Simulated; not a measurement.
# BO4GeLi, PBE: a self-consistent calculation at fixed positions

Program: an electronic-structure code (development build), plane waves with its own PAW datasets. The cell is strained, with displaced atoms. It was generated, and needn't be a real material.

## Input

Lengths are in Å, energies in eV and positions fractional. Keys for the starting density, mixing and convergence are left out.

```yaml
crystal:
  lattice:
    - [0.09209, 4.425156, 0.069421]
    - [4.497805, 0.09209, -0.025068]
    - [2.314162, 2.205411, -3.370703]
  atoms:
    - { symbol: B, position: [0.765598, 0.250096, 0.509241] }
    - { symbol: O, position: [0.405572, 0.324009, 0.735253] }
    - { symbol: O, position: [0.709245, 0.154297, 0.281634] }
    - { symbol: O, position: [0.858901, 0.96131, 0.740654] }
    - { symbol: O, position: [0.059586, 0.575488, 0.239906] }
    - { symbol: Ge, position: [0.982021, 0.985392, 0.026719] }
    - { symbol: Li, position: [0.51126, 0.467416, 0.023057] }
kpoints:
  mp_grid: { grid: [5, 5, 5], shift: [0.0, 0.0, 0.5] }
magnetization:
  spin_polarized: false
scf:
  occupations: { method: gaussian, width: 0.0345 }
  lower_state_search: "off"
hamiltonian:
  pseudopotentials: { kind: paw }
  xc: pbe
basis:
  ecutwfc: 420
```

## Result

- Free energy: -6929.2754 eV per cell, -989.8965 eV per atom (its zero depends on the PAW datasets)
- Energy extrapolated to zero smearing: -6929.2754 eV per cell
- Valence electrons: 44
- k-points at the start of the run: 63
- Spin: not polarised

Electrons near each atom are the smooth valence density's integral over a sphere (radii in Å: B 1.15, O 0.95, Ge 1.40, Li 1.40). The spheres may overlap, only waves up to 11 Å⁻¹ are summed, and the values aren't ionic charges.

| Atom | Electrons |
|---|---|
| B 1 | 5.17 |
| O 2 | 5.79 |
| O 3 | 5.98 |
| O 4 | 6.00 |
| O 5 | 5.96 |
| Ge 6 | 15.20 |
| Li 7 | 3.72 |

Long-wave Fourier components of the smooth valence density, as the integral over the cell of the density times exp(-iG·r), in electrons:

| h k l | d, Å | Re | Im |
|---|---|---|---|
| 0 1 1 | 3.768 | 9.06 | 6.24 |
| 1 0 0 | 3.759 | 10.9 | 6.92 |
| 0 1 0 | 3.726 | 9.36 | -6.13 |
| 1 0 1 | 3.651 | 10.7 | -6.99 |
| 0 0 1 | 3.391 | 9.16 | -1.81 |
| 1 1 1 | 3.219 | 7.70 | 0.88 |
| 1 -1 0 | 3.088 | 8.96 | 1.43 |
| 1 1 0 | 2.352 | 11.5 | 14.6 |
| 1 -1 -1 | 2.319 | 9.95 | -12.2 |
| 1 1 2 | 2.318 | 9.73 | -12.6 |
| 1 -1 1 | 2.249 | 10.4 | 10.6 |
| 0 2 1 | 2.247 | -0.01 | 0.86 |
| 2 0 1 | 2.210 | 0.11 | 0.56 |
| 1 0 -1 | 2.039 | 4.92 | 3.61 |

This state isn't known to be the ground state.
